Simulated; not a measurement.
# LaO3Al, r2SCAN0: a self-consistent calculation at fixed positions

Program: an electronic-structure code (development build), plane waves with its own PAW datasets. The cell is strained, with displaced atoms. It was generated, and needn't be a real material.

## Input

Lengths are in Å, energies in eV and positions fractional. Keys for the starting density, mixing and convergence are left out.

```yaml
crystal:
  lattice:
    - [3.886988, -0.131302, -0.087524]
    - [-0.131302, 3.700089, 0.011624]
    - [-0.087524, 0.011624, 3.720309]
  atoms:
    - { symbol: La, position: [0.489825, 0.462611, 0.483879] }
    - { symbol: O, position: [0.460489, 0.972552, 0.988392] }
    - { symbol: O, position: [0.988358, 0.560059, 0.993842] }
    - { symbol: O, position: [0.976276, 0.970729, 0.499299] }
    - { symbol: Al, position: [0.997501, 0.987027, 0.999062] }
kpoints:
  mp_grid: { grid: [3, 3, 3], shift: [0, 0, 0] }
magnetization:
  spin_polarized: false
scf:
  occupations: { method: gaussian, width: 0.0158 }
hamiltonian:
  pseudopotentials: { kind: paw }
  xc: r2scan0
basis:
  ecutwfc: 500
```

## Result

The hybrid ran on the mesh above. Its free energy and density were then corrected to a 5×5×5 mesh, by adding the change that an r2SCAN run showed between the two meshes.

- Free energy: -8518.0904 eV per cell, -1703.6181 eV per atom (its zero depends on the PAW datasets)
- Valence electrons: 32
- k-points at the start of the run: 14
- Spin: not polarised

Electrons near each atom are the smooth valence density's integral over a sphere (radii in Å: La 1.40, O 0.95, Al 1.40). The spheres may overlap, only waves up to 11 Å⁻¹ are summed, and the values aren't ionic charges.

| Atom | Electrons |
|---|---|
| La 1 | 8.11 |
| O 2 | 5.87 |
| O 3 | 5.96 |
| O 4 | 5.89 |
| Al 5 | 4.94 |

Long-wave Fourier components of the smooth valence density, as the integral over the cell of the density times exp(-iG·r), in electrons:

| h k l | d, Å | Re | Im |
|---|---|---|---|
| 1 0 0 | 3.877 | 0.66 | -0.47 |
| 0 0 1 | 3.717 | 0.64 | 0.00 |
| 0 1 0 | 3.693 | 0.96 | 2.55 |
| 1 -1 0 | 2.771 | -0.24 | -3.09 |
| 1 0 -1 | 2.747 | -0.53 | -1.37 |
| 0 1 1 | 2.625 | -0.89 | 2.72 |
| 1 0 1 | 2.624 | -0.65 | -0.99 |
| 0 1 -1 | 2.615 | -0.55 | 1.84 |
| 1 1 0 | 2.587 | -0.77 | 1.83 |
| 1 -1 -1 | 2.261 | -12.6 | -0.85 |
| 1 -1 1 | 2.185 | -11.9 | -2.01 |
| 1 1 -1 | 2.151 | -11.5 | -1.44 |
| 1 1 1 | 2.096 | -10.8 | -2.40 |
| 2 0 0 | 1.938 | 9.47 | 2.85 |

This state isn't known to be the ground state.
